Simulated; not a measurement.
# Fe2O2Cl2, PBE: a self-consistent calculation at fixed positions

Program: an electronic-structure code (development build), plane waves with its own PAW datasets. The cell is strained, with displaced atoms. It was generated, and needn't be a real material.

## Input

Lengths are in Å, energies in eV and positions fractional. Keys for the starting density, mixing and convergence are left out.

```yaml
crystal:
  lattice:
    - [3.71048, -0.021152, -0.005577]
    - [-0.044843, 7.882599, 0.006713]
    - [-0.004908, 0.002786, 3.261218]
  atoms:
    - { symbol: Fe, position: [0.987053, 0.119085, 0.493462] }
    - { symbol: Fe, position: [0.476739, 0.912324, 0.017716] }
    - { symbol: O, position: [0.966338, 0.904712, 0.000158] }
    - { symbol: O, position: [0.432481, 0.099071, 0.510636] }
    - { symbol: Cl, position: [0.968673, 0.293716, 0.995743] }
    - { symbol: Cl, position: [0.50324, 0.696548, 0.492557] }
kpoints:
  mp_grid: { grid: [5, 3, 6], shift: [0.0, 0.0, 0.0] }
magnetization:
  spin_polarized: false
scf:
  occupations: { method: gaussian, width: 0.0607 }
  lower_state_search: "off"
hamiltonian:
  pseudopotentials: { kind: paw }
  xc: pbe
basis:
  ecutwfc: 420
```

## Result

- Free energy: -12253.4250 eV per cell, -2042.2375 eV per atom (its zero depends on the PAW datasets)
- Energy extrapolated to zero smearing: -12253.4192 eV per cell
- Valence electrons: 58
- k-points at the start of the run: 46
- Spin: not polarised

Electrons near each atom are the smooth valence density's integral over a sphere (radii in Å: Fe 1.40, O 0.95, Cl 1.28). The spheres may overlap, only waves up to 11 Å⁻¹ are summed, and the values aren't ionic charges.

| Atom | Electrons |
|---|---|
| Fe 1 | 16.81 |
| Fe 2 | 16.19 |
| O 3 | 5.61 |
| O 4 | 5.71 |
| Cl 5 | 6.36 |
| Cl 6 | 6.18 |

Long-wave Fourier components of the smooth valence density, as its integral over the cell times exp(-iG·r), in electrons:

| h k l | d, Å | Re | Im |
|---|---|---|---|
| 0 1 0 | 7.882 | 29.4 | -2.53 |
| 0 2 0 | 3.941 | 2.41 | -1.97 |
| 1 0 0 | 3.710 | 0.35 | -0.87 |
| 1 -1 0 | 3.372 | -1.33 | 15.1 |
| 1 1 0 | 3.342 | -0.23 | -18.5 |
| 0 0 1 | 3.261 | -0.10 | -1.59 |
| 0 1 1 | 3.015 | 2.32 | 10.8 |
| 0 1 -1 | 3.012 | 0.79 | 13.1 |
| 1 -2 0 | 2.717 | -3.51 | 8.17 |
| 1 2 0 | 2.686 | -4.32 | -11.0 |
| 0 3 0 | 2.627 | -5.14 | 2.76 |
| 0 2 1 | 2.515 | 4.55 | 28.8 |
| 0 2 -1 | 2.510 | 3.10 | 29.6 |
| 1 0 -1 | 2.453 | -7.81 | -0.09 |

This state isn't known to be the ground state.
